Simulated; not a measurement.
# Au2Pb4, a composed functional: a self-consistent calculation at fixed positions

Program: an electronic-structure code (development build), plane waves with its own PAW datasets. The cell is disordered. It was generated, and needn't be a real material.

## Input

Lengths are in Å, energies in eV and positions fractional. Keys for the starting density, mixing and convergence are left out.

```yaml
crystal:
  lattice:
    - [5.523969, -0.115089, 1.251756]
    - [-0.117869, 6.210136, -0.681689]
    - [0.151037, -0.759464, 4.642941]
  atoms:
    - { symbol: Au, position: [0.019664, 0.372935, 0.611162] }
    - { symbol: Au, position: [0.299108, 0.541123, 0.126009] }
    - { symbol: Pb, position: [0.673986, 0.225059, 0.095204] }
    - { symbol: Pb, position: [0.623247, 0.647399, 0.594203] }
    - { symbol: Pb, position: [0.378148, 0.064593, 0.627668] }
    - { symbol: Pb, position: [0.919034, 0.809716, 0.064817] }
kpoints:
  mp_grid: { grid: [4, 3, 4], shift: [0.0, 0.0, 0.5] }
magnetization:
  spin_polarized: false
scf:
  occupations: { method: fermi_dirac }
  lower_state_search: "off"
hamiltonian:
  pseudopotentials: { kind: paw }
  xc: { exchange: { slater: 0.81, rpw86: 0.19 }, correlation: pbe }
basis:
  ecutwfc: 420
```

## Result

- Free energy: -72106.8838 eV per cell, -12017.8140 eV per atom (its zero depends on the PAW datasets)
- Energy extrapolated to zero smearing: -72106.8380 eV per cell
- Valence electrons: 94
- k-points at the start of the run: 24
- Spin: not polarised

Electrons near each atom are the smooth valence density's integral over a sphere (radii in Å: Au 1.40, Pb 1.40). The spheres may overlap, only waves up to 11 Å⁻¹ are summed, and the values aren't ionic charges.

| Atom | Electrons |
|---|---|
| Au 1 | 17.76 |
| Au 2 | 17.76 |
| Pb 3 | 12.08 |
| Pb 4 | 12.09 |
| Pb 5 | 12.01 |
| Pb 6 | 12.03 |

Long-wave Fourier components of the smooth valence density, as its integral over the cell times exp(-iG·r), in electrons:

| h k l | d, Å | Re | Im |
|---|---|---|---|
| 0 1 0 | 6.019 | -18.0 | -3.66 |
| 1 0 0 | 5.481 | -0.29 | -1.97 |
| 0 0 1 | 4.396 | 1.27 | 2.17 |
| 0 1 -1 | 4.097 | -4.88 | 2.80 |
| 1 1 0 | 4.064 | -7.27 | 5.44 |
| 1 -1 0 | 4.042 | -3.92 | 9.40 |
| 1 0 1 | 3.932 | -0.53 | 4.69 |
| 1 -1 1 | 3.705 | 5.22 | -2.98 |
| 0 1 1 | 3.176 | 5.89 | 9.77 |
| 1 0 -1 | 3.080 | 0.98 | -1.19 |
| 0 2 0 | 3.009 | 0.36 | -3.89 |
| 1 1 1 | 2.992 | 44.0 | 12.0 |
| 1 1 -1 | 2.977 | -2.02 | 49.3 |
| 0 2 -1 | 2.856 | -1.99 | -1.75 |

This state isn't known to be the ground state.
